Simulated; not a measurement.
# Cr2F6, r2SCAN: a self-consistent calculation at fixed positions

Program: an electronic-structure code (development build), plane waves with its own PAW datasets. The cell matches entry 2102657 of the Crystallography Open Database, at 0.965 times its volume per atom.

## Input

Lengths are in Å, energies in eV and positions fractional. Keys for the starting density, mixing and convergence are left out.

```yaml
crystal:
  lattice:
    - [2.30438241, 1.33043387, 4.34534613]
    - [-2.30438241, 1.33043387, 4.34534613]
    - [0.0, -2.66086774, 4.34534613]
  atoms:
    - { symbol: Cr, position: [0.0, 0.0, 0.0], spin: 3.0 }
    - { symbol: Cr, position: [0.5, 0.5, 0.5], spin: -3.0 }
    - { symbol: F, position: [0.908, 0.592, 0.25], spin: 0.0 }
    - { symbol: F, position: [0.25, 0.908, 0.592], spin: 0.0 }
    - { symbol: F, position: [0.592, 0.25, 0.908], spin: 0.0 }
    - { symbol: F, position: [0.092, 0.408, 0.75], spin: 0.0 }
    - { symbol: F, position: [0.75, 0.092, 0.408], spin: 0.0 }
    - { symbol: F, position: [0.408, 0.75, 0.092], spin: 0.0 }
kpoints:
  mp_grid: { grid: [5, 5, 5], shift: [0.5, 0.5, 0.5] }
magnetization:
  spin_polarized: true
scf:
  occupations: { method: fermi_dirac }
hamiltonian:
  pseudopotentials: { kind: paw }
  xc: r2scan
basis:
  ecutwfc: 500
```

## Result

- Free energy: -11630.9996 eV per cell, -1453.8749 eV per atom (its zero depends on the PAW datasets)
- Energy extrapolated to zero smearing: -11630.9996 eV per cell
- Valence electrons: 70
- k-points at the start of the run: 23
- Spin: collinear
- Total spin moment of the cell: about 0.0 μB

Electrons near each atom are the smooth valence density's integral over a sphere (radii in Å: Cr 1.40, F 0.96). The spheres may overlap, only waves up to 11 Å⁻¹ are summed, and the values aren't ionic charges. The spin moments are the program's own, from other spheres that don't overlap.

| Atom | Electrons | Spin moment, μB |
|---|---|---|
| Cr 1 | 14.73 | 2.32 |
| Cr 2 | 14.73 | -2.32 |
| F 3 | 6.82 | 0.00 |
| F 4 | 6.82 | 0.00 |
| F 5 | 6.82 | 0.00 |
| F 6 | 6.82 | 0.00 |
| F 7 | 6.82 | 0.00 |
| F 8 | 6.82 | 0.00 |

Long-wave Fourier components of the smooth valence density, as its integral over the cell times exp(-iG·r), in electrons:

| h k l | d, Å | Re | Im |
|---|---|---|---|
| 0 1 1 | 3.404 | 20.8 | 0.00 |
| 1 1 0 | 3.404 | 20.8 | 0.00 |
| 1 0 1 | 3.404 | 20.8 | 0.00 |
| 1 2 1 | 2.524 | 15.4 | 0.00 |
| 1 1 2 | 2.524 | 15.4 | 0.00 |
| 2 1 1 | 2.524 | 15.4 | 0.00 |
| 0 1 -1 | 2.304 | 1.52 | 0.00 |
| 1 0 -1 | 2.304 | 1.52 | 0.00 |
| 1 -1 0 | 2.304 | 1.52 | 0.00 |
| 2 2 2 | 2.173 | -11.7 | 0.00 |
| 0 1 2 | 2.036 | 21.2 | 0.00 |
| 0 2 1 | 2.036 | -21.2 | 0.00 |
| 1 2 0 | 2.036 | 21.2 | 0.00 |
| 2 1 0 | 2.036 | -21.2 | 0.00 |

This state isn't known to be the ground state.
